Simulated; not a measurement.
# MnF3K, PBE: a self-consistent calculation at fixed positions

Program: an electronic-structure code (development build), plane waves with its own PAW datasets. The cell is strained, with displaced atoms. It was generated, and needn't be a real material.

## Input

Lengths are in Å, energies in eV and positions fractional. Keys for the starting density, mixing and convergence are left out.

```yaml
crystal:
  lattice:
    - [4.175028, -0.048577, 0.00886]
    - [-0.048577, 4.514234, 0.053877]
    - [0.00886, 0.053877, 4.165817]
  atoms:
    - { symbol: Mn, position: [0.512644, 0.482647, 0.547096] }
    - { symbol: F, position: [0.019645, 0.510694, 0.525021] }
    - { symbol: F, position: [0.535211, 0.988381, 0.531908] }
    - { symbol: F, position: [0.460578, 0.542871, 0.03743] }
    - { symbol: K, position: [0.001674, 0.968944, 0.01205] }
kpoints:
  mp_grid: { grid: [4, 4, 4], shift: [0.5, 0.5, 0.0] }
magnetization:
  spin_polarized: true
scf:
  occupations: { method: fermi_dirac }
hamiltonian:
  pseudopotentials: { kind: paw }
  xc: pbe
basis:
  ecutwfc: 420
```

## Result

- Free energy: -7865.9936 eV per cell, -1573.1987 eV per atom (its zero depends on the PAW datasets)
- Energy extrapolated to zero smearing: -7865.9936 eV per cell
- Valence electrons: 45
- k-points at the start of the run: 32
- Spin: collinear
- Total spin moment of the cell: about 5.0 μB

Electrons near each atom are the smooth valence density's integral over a sphere (radii in Å: Mn 1.40, F 0.96, K 1.40). The spheres may overlap, only waves up to 11 Å⁻¹ are summed, and the values aren't ionic charges. The spin moments are the program's own, from other spheres that don't overlap.

| Atom | Electrons | Spin moment, μB |
|---|---|---|
| Mn 1 | 14.05 | 4.13 |
| F 2 | 6.71 | 0.07 |
| F 3 | 6.68 | 0.06 |
| F 4 | 6.71 | 0.08 |
| K 5 | 7.81 | 0.00 |

Long-wave Fourier components of the smooth valence density, as its integral over the cell times exp(-iG·r), in electrons:

| h k l | d, Å | Re | Im |
|---|---|---|---|
| 0 1 0 | 4.512 | -11.8 | 2.58 |
| 1 0 0 | 4.174 | -11.5 | -0.05 |
| 0 0 1 | 4.165 | -11.3 | 3.77 |
| 0 1 1 | 3.099 | 10.4 | 0.87 |
| 1 -1 0 | 3.099 | 9.27 | 1.70 |
| 1 1 0 | 3.030 | 9.97 | 3.01 |
| 0 1 -1 | 3.023 | 9.04 | 4.65 |
| 1 0 1 | 2.955 | 8.73 | -4.99 |
| 1 0 -1 | 2.942 | 10.1 | -0.33 |
| 1 -1 -1 | 2.503 | 8.36 | 1.88 |
| 1 1 1 | 2.474 | 9.14 | -1.71 |
| 1 -1 1 | 2.470 | 9.58 | 1.14 |
| 1 1 -1 | 2.427 | 9.61 | -0.76 |
| 0 2 0 | 2.256 | 24.5 | 0.98 |

This state isn't known to be the ground state.
